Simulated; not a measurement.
# Zr4Mn4Si4, PBE: a self-consistent calculation at fixed positions

Program: an electronic-structure code (development build), plane waves with its own PAW datasets. The cell is a known structure type with other elements put in, then strained and with its atoms displaced. It was generated, and needn't be a real material.

## Input

Lengths are in Å, energies in eV and positions fractional. Keys for the starting density, mixing and convergence are left out.

```yaml
crystal:
  lattice:
    - [6.746634, -0.013644, 0.010176]
    - [-0.007932, 3.904852, 0.009825]
    - [0.011681, 0.019402, 7.689614]
  atoms:
    - { symbol: Zr, position: [0.011714, 0.253712, 0.675587] }
    - { symbol: Zr, position: [0.472422, 0.737519, 0.180842] }
    - { symbol: Zr, position: [0.512736, 0.275081, 0.808573] }
    - { symbol: Zr, position: [0.989723, 0.750979, 0.324186] }
    - { symbol: Mn, position: [0.166223, 0.21627, 0.054062] }
    - { symbol: Mn, position: [0.382273, 0.752397, 0.543985] }
    - { symbol: Mn, position: [0.632559, 0.238996, 0.434033] }
    - { symbol: Mn, position: [0.868102, 0.792631, 0.955237] }
    - { symbol: Si, position: [0.286586, 0.2495, 0.371485] }
    - { symbol: Si, position: [0.211737, 0.782473, 0.876749] }
    - { symbol: Si, position: [0.796889, 0.230789, 0.124516] }
    - { symbol: Si, position: [0.724335, 0.750559, 0.623883] }
kpoints:
  mp_grid: { grid: [3, 5, 3], shift: [0.0, 0.5, 0.0] }
magnetization:
  spin_polarized: false
scf:
  occupations: { method: fermi_dirac }
  lower_state_search: "off"
hamiltonian:
  pseudopotentials: { kind: paw }
  xc: pbe
basis:
  ecutwfc: 420
```

## Result

- Free energy: -34879.9677 eV per cell, -2906.6640 eV per atom (its zero depends on the PAW datasets)
- Energy extrapolated to zero smearing: -34879.6934 eV per cell
- Valence electrons: 124
- k-points at the start of the run: 23
- Spin: not polarised

Electrons near each atom are the smooth valence density's integral over a sphere (radii in Å: Zr 1.40, Mn 1.40, Si 1.40). The spheres may overlap, only waves up to 11 Å⁻¹ are summed, and the values aren't ionic charges.

| Atom | Electrons |
|---|---|
| Zr 1 | 9.96 |
| Zr 2 | 10.00 |
| Zr 3 | 9.95 |
| Zr 4 | 9.98 |
| Mn 5 | 14.73 |
| Mn 6 | 14.69 |
| Mn 7 | 14.66 |
| Mn 8 | 14.70 |
| Si 9 | 3.74 |
| Si 10 | 3.72 |
| Si 11 | 3.65 |
| Si 12 | 3.65 |

Long-wave Fourier components of the smooth valence density, as its integral over the cell times exp(-iG·r), in electrons:

| h k l | d, Å | Re | Im |
|---|---|---|---|
| 0 0 1 | 7.689 | -0.82 | -2.45 |
| 1 0 0 | 6.747 | -2.65 | -1.91 |
| 1 0 1 | 5.079 | 17.3 | -1.40 |
| 1 0 -1 | 5.064 | 19.8 | -3.13 |
| 0 1 0 | 3.905 | 5.48 | -0.06 |
| 0 0 2 | 3.845 | 18.0 | 0.68 |
| 0 1 1 | 3.489 | 10.3 | -0.94 |
| 0 1 -1 | 3.474 | -2.00 | 0.77 |
| 1 -1 0 | 3.385 | 5.12 | -0.59 |
| 1 1 0 | 3.374 | 3.21 | 1.59 |
| 2 0 0 | 3.373 | 14.4 | 2.91 |
| 1 0 2 | 3.345 | -16.7 | -1.27 |
| 1 0 -2 | 3.336 | 16.6 | -0.60 |
| 1 -1 -1 | 3.102 | 31.4 | -4.12 |

This state isn't known to be the ground state.
